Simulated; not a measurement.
# La2NiO4, r2SCAN +U: a self-consistent calculation at fixed positions

Program: an electronic-structure code (development build), plane waves with its own PAW datasets. The cell matches entry 2002186 of the Crystallography Open Database, at 1.017 times its volume per atom.

## Input

Lengths are in Å, energies in eV and positions fractional. Keys for the starting density, mixing and convergence are left out.

```yaml
crystal:
  lattice:
    - [-1.94866176, 1.94866176, 6.37638728]
    - [1.94866176, -1.94866176, 6.37638728]
    - [1.94866176, 1.94866176, -6.37638728]
  atoms:
    - { symbol: La, position: [0.3625, 0.3625, 0.0] }
    - { symbol: La, position: [0.6375, 0.6375, 0.0] }
    - { symbol: Ni, position: [0.0, 0.0, 0.0] }
    - { symbol: O, position: [0.5, 0.0, 0.5] }
    - { symbol: O, position: [0.0, 0.5, 0.5] }
    - { symbol: O, position: [0.1797, 0.1797, 0.0] }
    - { symbol: O, position: [0.8203, 0.8203, 0.0] }
kpoints:
  mp_grid: { grid: [5, 5, 6], shift: [0.5, 0.5, 0.0] }
magnetization:
  spin_polarized: true
scf:
  occupations: { method: gaussian, width: 0.1167 }
hamiltonian:
  pseudopotentials: { kind: paw }
  xc: r2scan
  hubbard:
    projectors: all-electron-ortho-atomic
    sites: [{ species: Ni, l: d, u_eff: 2.69 }]
basis:
  ecutwfc: 500
```

## Result

- Free energy: -20658.5921 eV per cell, -2951.2274 eV per atom (its zero depends on the PAW datasets)
- Energy extrapolated to zero smearing: -20658.5919 eV per cell
- Valence electrons: 64
- k-points at the start of the run: 48
- Spin: collinear
- Total spin moment of the cell: about 2.0 μB

Electrons near each atom are the smooth valence density's integral over a sphere (radii in Å: La 1.40, Ni 1.38, O 0.95). The spheres may overlap, only waves up to 11 Å⁻¹ are summed, and the values aren't ionic charges. The spin moments are the program's own, from other spheres that don't overlap.

| Atom | Electrons | Spin moment, μB |
|---|---|---|
| La 1 | 8.15 | 0.00 |
| La 2 | 8.15 | 0.00 |
| Ni 3 | 18.05 | 1.67 |
| O 4 | 5.79 | 0.08 |
| O 5 | 5.79 | 0.08 |
| O 6 | 5.65 | 0.05 |
| O 7 | 5.65 | 0.05 |

Eigenvalues of the Hubbard occupation matrices (spin up; spin down):

- Ni 3 3d: 0.99 0.99 0.99 0.99 0.99; 0.12 0.18 0.99 0.99 0.99

Long-wave Fourier components of the smooth valence density, as its integral over the cell times exp(-iG·r), in electrons:

| h k l | d, Å | Re | Im |
|---|---|---|---|
| 1 1 -1 | 6.376 | 18.2 | 0.00 |
| 0 1 0 | 3.727 | 11.9 | 0.00 |
| 0 1 -1 | 3.727 | 11.9 | 0.00 |
| 1 0 0 | 3.727 | 11.9 | 0.00 |
| 1 0 -1 | 3.727 | 11.9 | 0.00 |
| 2 2 -2 | 3.188 | 13.1 | 0.00 |
| 1 2 -2 | 2.873 | 10.9 | 0.00 |
| 1 2 -1 | 2.873 | 10.9 | 0.00 |
| 2 1 -1 | 2.873 | 10.9 | 0.00 |
| 2 1 -2 | 2.873 | 10.9 | 0.00 |
| 0 0 1 | 2.756 | 19.9 | 0.00 |
| 1 -1 0 | 2.756 | 19.9 | 0.00 |
| 0 2 -1 | 2.530 | -1.75 | 0.00 |
| 1 1 0 | 2.530 | -1.75 | 0.00 |

This state isn't known to be the ground state.
